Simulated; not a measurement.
# Fe, r2SCAN: a self-consistent calculation at fixed positions

Program: an electronic-structure code (development build), plane waves with its own PAW datasets. The system is an isolated atom, molecule or cluster in a periodic box.

## Input

Lengths are in Å, energies in eV and positions fractional. Keys for the starting density, mixing and convergence are left out.

```yaml
crystal:
  lattice:
    - [11.341084, 0.0, 0.0]
    - [0.0, 11.132977, 0.0]
    - [0.0, 0.0, 11.150119]
  atoms:
    - { symbol: Fe, position: [0.5, 0.5, 0.5], spin: 4.0 }
kpoints:
  mp_grid: { grid: [1, 1, 1], shift: [0.0, 0.0, 0.0] }
magnetization:
  spin_polarized: true
scf:
  occupations: { method: fermi_dirac }
hamiltonian:
  pseudopotentials: { kind: paw }
  xc: r2scan
basis:
  ecutwfc: 500
```

## Result

- Free energy: -4481.2290 eV per cell, -4481.2290 eV per atom (its zero depends on the PAW datasets)
- Energy extrapolated to zero smearing: -4481.2258 eV per cell
- Valence electrons: 16
- k-points at the start of the run: 1
- Spin: collinear
- Total spin moment of the cell: about 4.0 μB

Electrons near each atom are the smooth valence density's integral over a sphere (radii in Å: Fe 1.40). The spheres may overlap, only waves up to 11 Å⁻¹ are summed, and the values aren't ionic charges. The spin moments are the program's own, from other spheres that don't overlap.

| Atom | Electrons | Spin moment, μB |
|---|---|---|
| Fe 1 | 14.69 | 4.00 |

Long-wave Fourier components of the smooth valence density, as its integral over the cell times exp(-iG·r), in electrons:

| h k l | d, Å | Re | Im |
|---|---|---|---|
| 1 0 0 | 11.341 | -15.5 | 0.00 |
| 0 0 1 | 11.150 | -15.5 | 0.00 |
| 0 1 0 | 11.133 | -15.4 | 0.00 |
| 1 0 1 | 7.951 | 15.0 | 0.00 |
| 1 0 -1 | 7.951 | 15.0 | 0.00 |
| 1 1 0 | 7.945 | 15.0 | 0.00 |
| 1 -1 0 | 7.945 | 15.0 | 0.00 |
| 0 1 1 | 7.878 | 15.0 | 0.00 |
| 0 1 -1 | 7.878 | 15.0 | 0.00 |
| 1 1 1 | 6.470 | -14.6 | 0.00 |
| 1 1 -1 | 6.470 | -14.6 | 0.00 |
| 1 -1 1 | 6.470 | -14.6 | 0.00 |
| 1 -1 -1 | 6.470 | -14.6 | 0.00 |
| 2 0 0 | 5.670 | 14.1 | 0.00 |

This state isn't known to be the ground state.
